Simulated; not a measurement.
# RbPt3S4, PBE: a self-consistent calculation at fixed positions

Program: an electronic-structure code (development build), plane waves with its own PAW datasets. The cell is a crystal's, with a point defect. It was generated, and needn't be a real material.

## Input

Lengths are in Å, energies in eV and positions fractional. Keys for the starting density, mixing and convergence are left out.

```yaml
crystal:
  lattice:
    - [-3.240235, 5.676056, -0.032295]
    - [3.139401, -0.099064, 6.538213]
    - [3.220712, 5.664548, -0.119807]
  atoms:
    - { symbol: Rb, position: [0.349005, 0.664261, 0.66582] }
    - { symbol: Pt, position: [0.016982, 0.022927, 0.998031] }
    - { symbol: S, position: [0.300403, 0.225801, 0.02553] }
    - { symbol: S, position: [0.963948, 0.255531, 0.686693] }
    - { symbol: S, position: [0.713408, 0.761172, 0.923072] }
    - { symbol: S, position: [0.065423, 0.755138, 0.313073] }
    - { symbol: Pt, position: [0.007074, 0.992841, 0.488591] }
    - { symbol: Pt, position: [0.500519, 0.005117, 0.983661] }
kpoints:
  mp_grid: { grid: [4, 3, 4], shift: [0.0, 0.0, 0.0] }
magnetization:
  spin_polarized: false
scf:
  occupations: { method: fermi_dirac }
  lower_state_search: "off"
hamiltonian:
  pseudopotentials: { kind: paw }
  xc: pbe
basis:
  ecutwfc: 420
```

## Result

- Free energy: -44447.4576 eV per cell, -5555.9322 eV per atom (its zero depends on the PAW datasets)
- Energy extrapolated to zero smearing: -44447.3475 eV per cell
- Valence electrons: 87
- k-points at the start of the run: 26
- Spin: not polarised

Electrons near each atom are the smooth valence density's integral over a sphere (radii in Å: Rb 1.40, Pt 1.40, S 1.32). The spheres may overlap, only waves up to 11 Å⁻¹ are summed, and the values aren't ionic charges.

| Atom | Electrons |
|---|---|
| Rb 1 | 7.44 |
| Pt 2 | 16.87 |
| S 3 | 5.59 |
| S 4 | 5.18 |
| S 5 | 5.27 |
| S 6 | 5.36 |
| Pt 7 | 17.03 |
| Pt 8 | 16.99 |

Long-wave Fourier components of the smooth valence density, as its integral over the cell times exp(-iG·r), in electrons:

| h k l | d, Å | Re | Im |
|---|---|---|---|
| 0 1 0 | 6.578 | 45.3 | 4.20 |
| 1 0 1 | 5.669 | -20.0 | -4.07 |
| 0 0 1 | 5.226 | 16.6 | 7.74 |
| 1 0 0 | 5.189 | 17.1 | -8.19 |
| 1 -1 0 | 5.151 | 17.7 | 4.26 |
| 0 1 1 | 5.086 | 18.0 | -8.94 |
| 1 -1 1 | 4.354 | -17.2 | -4.81 |
| 1 1 1 | 4.237 | -17.4 | -1.87 |
| 0 1 -1 | 3.518 | 13.7 | -3.28 |
| 1 1 0 | 3.475 | 12.3 | -3.26 |
| 1 -2 0 | 3.441 | 13.5 | -1.09 |
| 0 2 1 | 3.392 | 12.8 | -6.23 |
| 0 2 0 | 3.289 | 20.7 | -7.15 |
| 1 -1 -1 | 3.229 | 4.44 | 0.68 |

This state isn't known to be the ground state.
